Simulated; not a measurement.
# In2Pr2Ag4, a composed functional: a self-consistent calculation at fixed positions

Program: an electronic-structure code (development build), plane waves with its own PAW datasets. The cell is a crystal's, with a point defect. It was generated, and needn't be a real material.

## Input

Lengths are in Å, energies in eV and positions fractional. Keys for the starting density, mixing and convergence are left out.

```yaml
crystal:
  lattice:
    - [-3.636951, 0.007494, 3.673992]
    - [3.475834, 0.022787, 3.512875]
    - [0.015293, 7.297107, 0.03028]
  atoms:
    - { symbol: In, position: [0.990167, 0.009694, 0.004131] }
    - { symbol: In, position: [0.486498, 0.512315, 0.496828] }
    - { symbol: Pr, position: [0.013412, 0.007257, 0.503393] }
    - { symbol: Ag, position: [0.508236, 0.498888, 0.005755] }
    - { symbol: Ag, position: [0.998018, 0.488158, 0.254129] }
    - { symbol: Ag, position: [0.511861, 0.997672, 0.7387] }
    - { symbol: Ag, position: [0.010927, 0.48852, 0.758585] }
    - { symbol: Pr, position: [0.502253, 0.995726, 0.252182] }
kpoints:
  mp_grid: { grid: [4, 4, 3], shift: [0.5, 0.0, 0.5] }
magnetization:
  spin_polarized: false
scf:
  occupations: { method: fermi_dirac }
  lower_state_search: "off"
hamiltonian:
  pseudopotentials: { kind: paw }
  xc: { exchange: { slater: 0.68, rpbe: 0.32 }, correlation: pbe }
basis:
  ecutwfc: 420
```

## Result

- Free energy: -54337.0513 eV per cell, -6792.1314 eV per atom (its zero depends on the PAW datasets)
- Energy extrapolated to zero smearing: -54336.6170 eV per cell
- Valence electrons: 128
- k-points at the start of the run: 24
- Spin: not polarised

Electrons near each atom are the smooth valence density's integral over a sphere (radii in Å: In 1.40, Pr 1.40, Ag 1.40). The spheres may overlap, only waves up to 11 Å⁻¹ are summed, and the values aren't ionic charges.

| Atom | Electrons |
|---|---|
| In 1 | 11.42 |
| In 2 | 11.47 |
| Pr 3 | 10.48 |
| Ag 4 | 17.93 |
| Ag 5 | 18.00 |
| Ag 6 | 17.96 |
| Ag 7 | 17.96 |
| Pr 8 | 10.53 |

Long-wave Fourier components of the smooth valence density, as its integral over the cell times exp(-iG·r), in electrons:

| h k l | d, Å | Re | Im |
|---|---|---|---|
| 0 0 1 | 7.297 | 5.66 | 5.57 |
| 1 0 0 | 5.169 | -0.03 | 0.23 |
| 0 1 0 | 4.941 | -13.9 | -2.24 |
| 1 0 1 | 4.224 | -2.30 | -3.67 |
| 1 0 -1 | 4.213 | -2.81 | 9.18 |
| 0 1 1 | 4.109 | -5.81 | 6.67 |
| 0 1 -1 | 4.074 | -5.71 | -8.87 |
| 0 0 2 | 3.648 | -10.7 | -0.95 |
| 1 1 0 | 3.591 | -10.9 | -2.01 |
| 1 -1 0 | 3.554 | -10.8 | 5.73 |
| 1 1 1 | 3.233 | 5.91 | -7.75 |
| 1 1 -1 | 3.211 | 9.87 | 8.05 |
| 1 -1 -1 | 3.201 | 9.82 | 6.86 |
| 1 -1 1 | 3.189 | 5.95 | -8.55 |

This state isn't known to be the ground state.
